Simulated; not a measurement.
# Na5ReO6, a composed functional: a self-consistent calculation at fixed positions

Program: an electronic-structure code (development build), plane waves with its own PAW datasets. The cell is a slab in vacuum. It was generated, and needn't be a real material.

## Input

Lengths are in Å, energies in eV and positions fractional. Keys for the starting density, mixing and convergence are left out.

```yaml
crystal:
  lattice:
    - [5.650589, 0.0, 0.0]
    - [1.060739, 5.281314, 0.0]
    - [0.0, 0.0, 13.51871]
  atoms:
    - { symbol: Na, position: [0.207295, 0.216266, 0.308868] }
    - { symbol: Na, position: [0.069782, 0.241657, 0.079212] }
    - { symbol: Na, position: [0.695103, 0.477483, 0.27204] }
    - { symbol: Na, position: [0.643773, 0.948126, 0.147353] }
    - { symbol: Na, position: [0.480418, 0.492453, 0.035516] }
    - { symbol: Re, position: [0.171182, 0.731983, 0.198555] }
    - { symbol: O, position: [0.302626, 0.417042, 0.176644] }
    - { symbol: O, position: [0.065887, 0.646397, 0.339402] }
    - { symbol: O, position: [0.944472, 0.044024, 0.229856] }
    - { symbol: O, position: [0.307662, 0.81427, 0.083208] }
    - { symbol: O, position: [0.872865, 0.613764, 0.116683] }
    - { symbol: O, position: [0.387178, 0.853747, 0.279002] }
kpoints:
  mp_grid: { grid: [3, 4, 1], shift: [0.5, 0.5, 0.0] }
magnetization:
  spin_polarized: false
scf:
  occupations: { method: fermi_dirac, width: 0.0638 }
  lower_state_search: "off"
hamiltonian:
  pseudopotentials: { kind: paw }
  xc:
    exchange: { pbe: { weight: 1.0, kappa: 1.196, mu: 0.2514 } }
    correlation: lyp
basis:
  ecutwfc: 420
```

## Result

- Free energy: -21812.9383 eV per cell, -1817.7449 eV per atom (its zero depends on the PAW datasets)
- Energy extrapolated to zero smearing: -21812.9372 eV per cell
- Valence electrons: 96
- k-points at the start of the run: 6
- Spin: not polarised

Electrons near each atom are the smooth valence density's integral over a sphere (radii in Å: Na 1.40, Re 1.40, O 0.95). The spheres may overlap, only waves up to 11 Å⁻¹ are summed, and the values aren't ionic charges.

| Atom | Electrons |
|---|---|
| Na 1 | 8.66 |
| Na 2 | 8.51 |
| Na 3 | 8.27 |
| Na 4 | 8.68 |
| Na 5 | 8.64 |
| Re 6 | 14.82 |
| O 7 | 5.89 |
| O 8 | 5.53 |
| O 9 | 5.70 |
| O 10 | 5.80 |
| O 11 | 5.62 |
| O 12 | 5.73 |

Long-wave Fourier components of the smooth valence density, as its integral over the cell times exp(-iG·r), in electrons:

| h k l | d, Å | Re | Im |
|---|---|---|---|
| 0 0 1 | 13.519 | 30.3 | -73.0 |
| 0 0 2 | 6.759 | -28.2 | -28.1 |
| 1 0 0 | 5.540 | 6.18 | -19.3 |
| 0 1 0 | 5.281 | -8.92 | 11.1 |
| 1 0 1 | 5.126 | -18.2 | -11.2 |
| 1 0 -1 | 5.126 | 10.6 | 4.44 |
| 0 1 1 | 4.919 | 5.70 | 6.71 |
| 0 1 -1 | 4.919 | -14.1 | 0.28 |
| 0 0 3 | 4.506 | -2.05 | 1.42 |
| 1 0 2 | 4.285 | -8.18 | 5.72 |
| 1 0 -2 | 4.285 | -6.55 | 4.32 |
| 1 1 0 | 4.265 | 5.30 | -4.45 |
| 0 1 2 | 4.162 | 2.23 | -7.64 |
| 0 1 -2 | 4.162 | -11.9 | -5.17 |

This state isn't known to be the ground state.
